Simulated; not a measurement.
# PrAg2Si2, LDA: a self-consistent calculation at fixed positions

Program: an electronic-structure code (development build), plane waves with its own PAW datasets. The cell is strained, with displaced atoms. It was generated, and needn't be a real material.

## Input

Lengths are in Å, energies in eV and positions fractional. Keys for the starting density, mixing and convergence are left out.

```yaml
crystal:
  lattice:
    - [0.047182, 4.071102, -0.011767]
    - [4.351606, 0.047182, -0.071785]
    - [2.289909, 2.073979, -5.055165]
  atoms:
    - { symbol: Pr, position: [0.024577, 0.0016, 0.992419], spin: 2, spin_axis: [0.74338, -0.65116, -0.15291] }
    - { symbol: Ag, position: [0.774211, 0.237886, 0.484519] }
    - { symbol: Ag, position: [0.245651, 0.75342, 0.515141] }
    - { symbol: Si, position: [0.356903, 0.379123, 0.265126] }
    - { symbol: Si, position: [0.616125, 0.590472, 0.756947] }
kpoints:
  mp_grid: { grid: [5, 5, 4], shift: [0.5, 0.0, 0.0] }
magnetization:
  noncollinear: true
  spin_orbit: false
scf:
  occupations: { method: fermi_dirac }
hamiltonian:
  pseudopotentials: { kind: paw }
  xc: lda
basis:
  ecutwfc: 420
```

## Result

- Free energy: -22887.2380 eV per cell, -4577.4476 eV per atom (its zero depends on the PAW datasets)
- Energy extrapolated to zero smearing: -22887.0531 eV per cell
- Valence electrons: 59
- k-points at the start of the run: 51
- Spin: spinor wavefunctions
- Total spin moment of the cell: about (1.6, -1.4, -0.3) μB

Electrons near each atom are the smooth valence density's integral over a sphere (radii in Å: Pr 1.40, Ag 1.40, Si 1.40). The spheres may overlap, only waves up to 11 Å⁻¹ are summed, and the values aren't ionic charges. The spin moments are the program's own, under a smooth weight round each atom that overlaps its neighbours', so an atom can show some of a neighbour's spin and they needn't add up to the total.

| Atom | Electrons | Spin moment (x, y, z), μB |
|---|---|---|
| Pr 1 | 10.46 | 1.40, -1.23, -0.29 |
| Ag 2 | 18.56 | 0.00, 0.00, 0.00 |
| Ag 3 | 18.53 | 0.00, 0.00, 0.00 |
| Si 4 | 3.77 | 0.00, 0.00, 0.00 |
| Si 5 | 3.63 | 0.00, 0.00, 0.00 |

Long-wave Fourier components of the smooth valence density, as its integral over the cell times exp(-iG·r), in electrons:

| h k l | d, Å | Re | Im |
|---|---|---|---|
| 0 0 1 | 5.011 | -23.0 | 0.42 |
| 0 1 1 | 4.040 | 1.17 | 0.11 |
| 0 1 0 | 3.940 | 6.09 | -0.34 |
| 1 0 1 | 3.778 | 4.96 | -0.85 |
| 1 0 0 | 3.764 | 7.41 | -1.53 |
| 1 1 1 | 3.005 | -17.5 | 0.47 |
| 1 -1 0 | 2.939 | -17.2 | 1.42 |
| 0 1 2 | 2.695 | 11.5 | 0.52 |
| 1 1 2 | 2.609 | 26.4 | -1.06 |
| 0 1 -1 | 2.606 | 6.35 | -0.10 |
| 1 0 2 | 2.589 | 3.03 | -0.17 |
| 1 0 -1 | 2.576 | 1.07 | -0.46 |
| 1 -1 -1 | 2.557 | 25.3 | -2.79 |
| 1 1 0 | 2.546 | 26.2 | -1.46 |

This state isn't known to be the ground state. An open f shell has many self-consistent states, and a run often ends in a higher one.
